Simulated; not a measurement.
# IrRb2Br6, r2SCAN: a self-consistent calculation at fixed positions

Program: an electronic-structure code (development build), plane waves with its own PAW datasets. The cell is a slab in vacuum. It was generated, and needn't be a real material.

## Input

Lengths are in Å, energies in eV and positions fractional. Keys for the starting density, mixing and convergence are left out.

```yaml
crystal:
  lattice:
    - [5.748888, 0.0, 0.0]
    - [0.329706, -7.622723, 0.0]
    - [0.0, 0.0, 21.06826171]
  atoms:
    - { symbol: Ir, position: [0.498602, 0.225539, 0.50303879] }
    - { symbol: Rb, position: [0.209546, 0.74472, 0.40345047] }
    - { symbol: Rb, position: [0.829725, 0.718128, 0.59639334] }
    - { symbol: Br, position: [0.295293, 0.459039, 0.54815204] }
    - { symbol: Br, position: [0.284778, 0.249589, 0.40744874] }
    - { symbol: Br, position: [0.316644, 0.00017, 0.54841485] }
    - { symbol: Br, position: [0.749932, 0.218415, 0.59654954] }
    - { symbol: Br, position: [0.713363, 0.011144, 0.45446279] }
    - { symbol: Br, position: [0.750264, 0.478212, 0.45534129] }
kpoints:
  mp_grid: { grid: [3, 3, 1], shift: [0.5, 0.5, 0.0] }
magnetization:
  spin_polarized: false
scf:
  occupations: { method: fermi_dirac }
  lower_state_search: "off"
hamiltonian:
  pseudopotentials: { kind: paw }
  xc: r2scan
efield:
  axis: 3
  dipole_correction: true
basis:
  ecutwfc: 500
```

## Result

- Free energy: -35269.2161 eV per cell, -3918.8018 eV per atom (its zero depends on the PAW datasets)
- Energy extrapolated to zero smearing: -35269.1046 eV per cell
- Valence electrons: 77
- k-points at the start of the run: 5
- Spin: not polarised

Electrons near each atom are the smooth valence density's integral over a sphere (radii in Å: Ir 1.40, Rb 1.40, Br 1.40). The spheres may overlap, only waves up to 11 Å⁻¹ are summed, and the values aren't ionic charges.

| Atom | Electrons |
|---|---|
| Ir 1 | 16.44 |
| Rb 2 | 7.43 |
| Rb 3 | 7.44 |
| Br 4 | 6.29 |
| Br 5 | 6.20 |
| Br 6 | 6.31 |
| Br 7 | 6.15 |
| Br 8 | 6.35 |
| Br 9 | 6.09 |

Long-wave Fourier components of the smooth valence density, as the integral over the cell of the density times exp(-iG·r), in electrons:

| h k l | d, Å | Re | Im |
|---|---|---|---|
| 0 0 1 | 21.068 | -69.1 | 0.72 |
| 0 0 2 | 10.534 | 48.8 | -1.15 |
| 0 1 0 | 7.623 | 2.04 | -15.5 |
| 0 1 1 | 7.168 | -1.50 | 15.7 |
| 0 1 -1 | 7.168 | -2.63 | 15.5 |
| 0 0 3 | 7.023 | -24.4 | 1.19 |
| 0 1 2 | 6.176 | 1.22 | -15.9 |
| 0 1 -2 | 6.176 | 3.05 | -15.7 |
| 1 0 0 | 5.744 | -15.7 | 0.06 |
| 1 0 1 | 5.541 | 8.86 | 0.39 |
| 1 0 -1 | 5.541 | 22.9 | -0.57 |
| 0 0 4 | 5.267 | 4.33 | -0.96 |
| 0 1 3 | 5.165 | -1.23 | 16.0 |
| 0 1 -3 | 5.165 | -3.19 | 15.7 |

This state isn't known to be the ground state.
